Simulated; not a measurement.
# NaTe, LDA: a self-consistent calculation at fixed positions

Program: an electronic-structure code (development build), plane waves with its own PAW datasets. The cell is a known structure type with other elements put in, then strained and with its atoms displaced. It was generated, and needn't be a real material.

## Input

Lengths are in Å, energies in eV and positions fractional. Keys for the starting density, mixing and convergence are left out.

```yaml
crystal:
  lattice:
    - [-0.159123, 2.895139, 2.923736]
    - [2.908414, -0.152172, 2.916784]
    - [2.837991, 2.817766, -0.081749]
  atoms:
    - { symbol: Na, position: [0.984271, 0.006674, 0.988051] }
    - { symbol: Te, position: [0.492304, 0.505094, 0.5454] }
kpoints:
  mp_grid: { grid: [5, 5, 5], shift: [0.0, 0.0, 0.5] }
magnetization:
  spin_polarized: false
scf:
  occupations: { method: gaussian, width: 0.0409 }
  lower_state_search: "off"
hamiltonian:
  pseudopotentials: { kind: paw }
  xc: lda
basis:
  ecutwfc: 420
```

## Result

- Free energy: -8294.3591 eV per cell, -4147.1795 eV per atom (its zero depends on the PAW datasets)
- Energy extrapolated to zero smearing: -8294.3573 eV per cell
- Valence electrons: 25
- k-points at the start of the run: 63
- Spin: not polarised

Electrons near each atom are the smooth valence density's integral over a sphere (radii in Å: Na 1.40, Te 1.40). The spheres may overlap, only waves up to 11 Å⁻¹ are summed, and the values aren't ionic charges.

| Atom | Electrons |
|---|---|
| Na 1 | 8.48 |
| Te 2 | 14.09 |

Long-wave Fourier components of the smooth valence density, as its integral over the cell times exp(-iG·r), in electrons:

| h k l | d, Å | Re | Im |
|---|---|---|---|
| 1 0 0 | 3.497 | -3.57 | 0.18 |
| 0 1 0 | 3.486 | -3.54 | 0.04 |
| 0 0 1 | 3.375 | -3.00 | 3.45 |
| 1 1 1 | 3.253 | -2.90 | 3.59 |
| 1 1 0 | 2.959 | 15.8 | 0.53 |
| 0 1 1 | 2.945 | 15.3 | -2.66 |
| 1 0 1 | 2.925 | 15.4 | -1.02 |
| 1 -1 0 | 2.162 | 12.1 | 1.31 |
| 1 0 -1 | 2.121 | 11.6 | 2.24 |
| 0 1 -1 | 2.109 | 11.7 | 0.96 |
| 1 2 1 | 2.055 | 11.3 | -1.35 |
| 2 1 1 | 2.053 | 11.3 | -0.12 |
| 1 1 2 | 1.998 | 10.3 | -2.08 |
| 1 -1 -1 | 1.827 | 0.03 | -1.54 |

This state isn't known to be the ground state.
